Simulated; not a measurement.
# As6Zn8Ba2, a composed functional: a self-consistent calculation at fixed positions

Program: an electronic-structure code (development build), plane waves with its own PAW datasets. The cell is a known structure type with other elements put in, at an estimated volume. It was generated, and needn't be a real material.

## Input

Lengths are in Å, energies in eV and positions fractional. Keys for the starting density, mixing and convergence are left out.

```yaml
crystal:
  lattice:
    - [4.340956, 0.0, 0.0]
    - [2.170473, 3.759381, 0.0]
    - [0.0, 0.0, 22.91492]
  atoms:
    - { symbol: As, position: [0.66666, 0.66667, 0.75] }
    - { symbol: As, position: [0.33333, 0.33333, 0.25] }
    - { symbol: As, position: [0.66666, 0.66667, 0.0858] }
    - { symbol: As, position: [0.33333, 0.33333, 0.5858] }
    - { symbol: As, position: [0.66666, 0.66667, 0.4142] }
    - { symbol: As, position: [0.33333, 0.33334, 0.9142] }
    - { symbol: Zn, position: [0.66666, 0.66667, 0.61404] }
    - { symbol: Zn, position: [0.33333, 0.33333, 0.11404] }
    - { symbol: Zn, position: [0.66666, 0.66667, 0.88596] }
    - { symbol: Zn, position: [0.33333, 0.33334, 0.38596] }
    - { symbol: Zn, position: [0.66666, 0.66667, 0.19542] }
    - { symbol: Zn, position: [0.33333, 0.33333, 0.69542] }
    - { symbol: Zn, position: [0.66666, 0.66667, 0.30458] }
    - { symbol: Zn, position: [0.33333, 0.33334, 0.80458] }
    - { symbol: Ba, position: [0.0, 0.0, 0.0] }
    - { symbol: Ba, position: [0.0, 0.0, 0.5] }
kpoints:
  mp_grid: { grid: [5, 5, 1], shift: [0.0, 0.0, 0.5] }
magnetization:
  spin_polarized: false
scf:
  occupations: { method: fermi_dirac, width: 0.0145 }
  lower_state_search: "off"
hamiltonian:
  pseudopotentials: { kind: paw }
  xc: { exchange: { rpbe: 0.69, pbe: 0.31 }, correlation: pbesol }
basis:
  ecutwfc: 420
```

## Result

- Free energy: -67763.5956 eV per cell, -4235.2247 eV per atom (its zero depends on the PAW datasets)
- Energy extrapolated to zero smearing: -67763.5909 eV per cell
- Valence electrons: 206
- k-points at the start of the run: 5
- Spin: not polarised

Electrons near each atom are the smooth valence density's integral over a sphere (radii in Å: As 1.40, Zn 1.40, Ba 1.40). The spheres may overlap, only waves up to 11 Å⁻¹ are summed, and the values aren't ionic charges.

| Atom | Electrons |
|---|---|
| As 1 | 13.88 |
| As 2 | 13.88 |
| As 3 | 14.19 |
| As 4 | 14.19 |
| As 5 | 14.19 |
| As 6 | 14.19 |
| Zn 7 | 11.17 |
| Zn 8 | 11.17 |
| Zn 9 | 11.17 |
| Zn 10 | 11.17 |
| Zn 11 | 11.15 |
| Zn 12 | 11.15 |
| Zn 13 | 11.15 |
| Zn 14 | 11.15 |
| Ba 15 | 7.46 |
| Ba 16 | 7.46 |

Long-wave Fourier components of the smooth valence density, as its integral over the cell times exp(-iG·r), in electrons:

| h k l | d, Å | Re | Im |
|---|---|---|---|
| 0 0 2 | 11.457 | -12.9 | 0.00 |
| 0 0 4 | 5.729 | -21.1 | 0.00 |
| 0 0 6 | 3.819 | -57.0 | 0.00 |
| 0 1 0 | 3.759 | -62.2 | 0.00 |
| 1 0 0 | 3.759 | -62.2 | 0.00 |
| 1 1 0 | 3.759 | -62.2 | 0.00 |
| 0 1 1 | 3.710 | 9.79 | 0.00 |
| 0 1 -1 | 3.710 | -9.79 | 0.00 |
| 1 0 1 | 3.710 | 9.79 | 0.00 |
| 1 0 -1 | 3.710 | -9.79 | 0.00 |
| 1 1 1 | 3.710 | -9.79 | 0.00 |
| 1 1 -1 | 3.710 | 9.79 | 0.00 |
| 0 1 2 | 3.572 | 21.2 | 0.00 |
| 0 1 -2 | 3.572 | 21.2 | 0.00 |

This state isn't known to be the ground state.
